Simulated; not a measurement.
# MgCl2, a composed functional: a self-consistent calculation at fixed positions

Program: an electronic-structure code (development build), plane waves with its own PAW datasets. The cell is a known structure type with other elements put in, at an estimated volume. It was generated, and needn't be a real material.

## Input

Lengths are in Å, energies in eV and positions fractional. Keys for the starting density, mixing and convergence are left out.

```yaml
crystal:
  lattice:
    - [3.661141, 0.0, 0.0]
    - [-1.83057, 3.170644, 0.0]
    - [0.0, 0.0, 6.015417]
  atoms:
    - { symbol: Mg, position: [0.0, 0.0, 0.0] }
    - { symbol: Cl, position: [0.33333, 0.66667, 0.25] }
    - { symbol: Cl, position: [0.66667, 0.33333, 0.75] }
kpoints:
  mp_grid: { grid: [4, 4, 2], shift: [0, 0, 0] }
magnetization:
  spin_polarized: false
scf:
  occupations: { method: fermi_dirac }
hamiltonian:
  pseudopotentials: { kind: paw }
  xc:
    exchange: pbe
    correlation: pbe
    exx: { coeff: 0.37, omega: 0.204 }
basis:
  ecutwfc: 420
```

## Result

The hybrid ran on the mesh above. Its free energy and density were then corrected to a 6×6×3 mesh, by adding the change that a PBE run showed between the two meshes.

- Free energy: -4090.9688 eV per cell, -1363.6563 eV per atom (its zero depends on the PAW datasets)
- Valence electrons: 24
- k-points at the start of the run: 8
- Spin: not polarised

Electrons near each atom are the smooth valence density's integral over a sphere (radii in Å: Mg 1.40, Cl 1.28). The spheres may overlap, only waves up to 11 Å⁻¹ are summed, and the values aren't ionic charges.

| Atom | Electrons |
|---|---|
| Mg 1 | 8.81 |
| Cl 2 | 6.25 |
| Cl 3 | 6.25 |

Long-wave Fourier components of the smooth valence density, as its integral over the cell times exp(-iG·r), in electrons:

| h k l | d, Å | Re | Im |
|---|---|---|---|
| 0 0 1 | 6.015 | 8.72 | 0.00 |
| 0 1 0 | 3.171 | 3.37 | 0.00 |
| 1 0 0 | 3.171 | 3.37 | 0.00 |
| 1 -1 0 | 3.171 | 3.37 | 0.00 |
| 0 0 2 | 3.008 | -0.02 | 0.00 |
| 0 1 1 | 2.805 | 12.3 | 0.00 |
| 0 1 -1 | 2.805 | 1.27 | 0.00 |
| 1 0 1 | 2.805 | 1.27 | 0.00 |
| 1 0 -1 | 2.805 | 12.3 | 0.00 |
| 1 -1 1 | 2.805 | 12.3 | 0.00 |
| 1 -1 -1 | 2.805 | 1.27 | 0.00 |
| 0 1 2 | 2.182 | 8.02 | 0.00 |
| 0 1 -2 | 2.182 | 7.76 | 0.00 |
| 1 0 2 | 2.182 | 7.76 | 0.00 |

This state isn't known to be the ground state.
